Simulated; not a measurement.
# Pb4Ga2Cd, r2SCAN: a self-consistent calculation at fixed positions

Program: an electronic-structure code (development build), plane waves with its own PAW datasets. The cell is a known structure type with other elements put in, at an estimated volume. It was generated, and needn't be a real material.

## Input

Lengths are in Å, energies in eV and positions fractional. Keys for the starting density, mixing and convergence are left out.

```yaml
crystal:
  lattice:
    - [0.0, 6.031406, 0.0]
    - [6.031406, 0.0, 0.0]
    - [3.015703, 3.015703, -5.634423]
  atoms:
    - { symbol: Pb, position: [0.39, 0.38, 0.74] }
    - { symbol: Pb, position: [0.62, 0.13, 0.26] }
    - { symbol: Pb, position: [0.87, 0.88, 0.74] }
    - { symbol: Pb, position: [0.12, 0.61, 0.26] }
    - { symbol: Ga, position: [0.75, 0.25, 0.5] }
    - { symbol: Ga, position: [0.5, 0.5, 0.0] }
    - { symbol: Cd, position: [0.0, 0.0, 0.0] }
kpoints:
  mp_grid: { grid: [4, 4, 3], shift: [0.0, 0.0, 0.0] }
magnetization:
  spin_polarized: false
scf:
  occupations: { method: fermi_dirac }
  lower_state_search: "off"
hamiltonian:
  pseudopotentials: { kind: paw }
  xc: r2scan
basis:
  ecutwfc: 500
```

## Result

- Free energy: -63527.3491 eV per cell, -9075.3356 eV per atom (its zero depends on the PAW datasets)
- Energy extrapolated to zero smearing: -63527.2841 eV per cell
- Valence electrons: 102
- k-points at the start of the run: 26
- Spin: not polarised

Electrons near each atom are the smooth valence density's integral over a sphere (radii in Å: Pb 1.40, Ga 1.40, Cd 1.40). The spheres may overlap, only waves up to 11 Å⁻¹ are summed, and the values aren't ionic charges.

| Atom | Electrons |
|---|---|
| Pb 1 | 12.21 |
| Pb 2 | 12.21 |
| Pb 3 | 12.21 |
| Pb 4 | 12.21 |
| Ga 5 | 12.48 |
| Ga 6 | 12.33 |
| Cd 7 | 19.08 |

Long-wave Fourier components of the smooth valence density, as its integral over the cell times exp(-iG·r), in electrons:

| h k l | d, Å | Re | Im |
|---|---|---|---|
| 0 0 1 | 5.634 | 14.7 | 0.00 |
| 0 1 0 | 5.318 | 5.01 | -12.4 |
| 0 1 1 | 5.318 | 5.00 | 12.4 |
| 1 0 0 | 5.318 | 5.01 | 12.4 |
| 1 0 1 | 5.318 | 5.01 | -12.4 |
| 1 1 1 | 4.265 | 16.1 | 0.00 |
| 1 -1 0 | 4.265 | 16.2 | 0.00 |
| 1 1 0 | 3.401 | 33.9 | 33.5 |
| 1 1 2 | 3.401 | 33.9 | -33.5 |
| 1 -1 1 | 3.401 | 33.9 | 33.5 |
| 1 -1 -1 | 3.401 | 33.9 | -33.5 |
| 0 1 2 | 3.188 | 5.31 | -8.86 |
| 0 1 -1 | 3.188 | 5.32 | 8.86 |
| 1 0 2 | 3.188 | 5.32 | 8.86 |

This state isn't known to be the ground state.
